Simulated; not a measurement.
# NiO, r2SCAN +U with spin-orbit coupling: a self-consistent calculation at fixed positions

Program: an electronic-structure code (development build), plane waves with its own PAW datasets. The cell is a known structure type with other elements put in, at an estimated volume. It was generated, and needn't be a real material.

## Input

Lengths are in Å, energies in eV and positions fractional. Keys for the starting density, mixing and convergence are left out.

```yaml
crystal:
  lattice:
    - [0.0, 2.08131961, 2.08131961]
    - [2.08131961, 0.0, 2.08131961]
    - [2.08131961, 2.08131961, 0.0]
  atoms:
    - { symbol: Ni, position: [0.0, 0.0, 0.0] }
    - { symbol: O, position: [0.5, 0.5, 0.5] }
kpoints:
  mp_grid: { grid: [7, 7, 7], shift: [0.0, 0.0, 0.0] }
magnetization:
  noncollinear: true
  spin_orbit: true
scf:
  occupations: { method: fermi_dirac }
hamiltonian:
  pseudopotentials: { kind: paw_fr }
  xc: r2scan
  hubbard:
    projectors: all-electron-ortho-atomic
    sites: [{ species: Ni, l: d, u_eff: 4.15 }]
basis:
  ecutwfc: 500
```

## Result

- Free energy: -6409.2752 eV per cell, -3204.6376 eV per atom (its zero depends on the PAW datasets)
- Energy extrapolated to zero smearing: -6409.2662 eV per cell
- Valence electrons: 24
- k-points at the start of the run: 172 (the crystal's symmetry wasn't imposed)
- Spin: spinor wavefunctions, with every site's spin moment under 0.01 μB

Electrons near each atom are the smooth valence density's integral over a sphere (radii in Å: Ni 1.38, O 0.95). The spheres may overlap, only waves up to 11 Å⁻¹ are summed, and the values aren't ionic charges.

| Atom | Electrons |
|---|---|
| Ni 1 | 17.74 |
| O 2 | 5.72 |

Eigenvalues of the Hubbard occupation matrices (spin and orbital together):

- Ni 1 3d: 0.27 0.27 0.96 0.96 1.00 1.00 1.00 1.00 1.00 1.00

Long-wave Fourier components of the smooth valence density, as its integral over the cell times exp(-iG·r), in electrons:

| h k l | d, Å | Re | Im |
|---|---|---|---|
| 0 0 1 | 2.403 | 8.27 | 0.00 |
| 0 1 0 | 2.403 | 8.27 | 0.00 |
| 1 0 0 | 2.403 | 8.26 | 0.00 |
| 1 1 1 | 2.403 | 8.27 | 0.00 |
| 0 1 1 | 2.081 | 14.0 | 0.00 |
| 1 0 1 | 2.081 | 14.0 | 0.00 |
| 1 1 0 | 2.081 | 14.0 | 0.00 |
| 0 1 -1 | 1.472 | 9.44 | 0.00 |
| 1 0 -1 | 1.472 | 9.43 | 0.00 |
| 1 1 2 | 1.472 | 9.44 | 0.00 |
| 1 2 1 | 1.472 | 9.44 | 0.00 |
| 1 -1 0 | 1.472 | 9.43 | 0.00 |
| 2 1 1 | 1.472 | 9.43 | 0.00 |
| 0 1 2 | 1.255 | 5.01 | 0.00 |

A later search on this cell and these settings reached a state 1027 meV per atom lower, so the state above isn't the ground state.
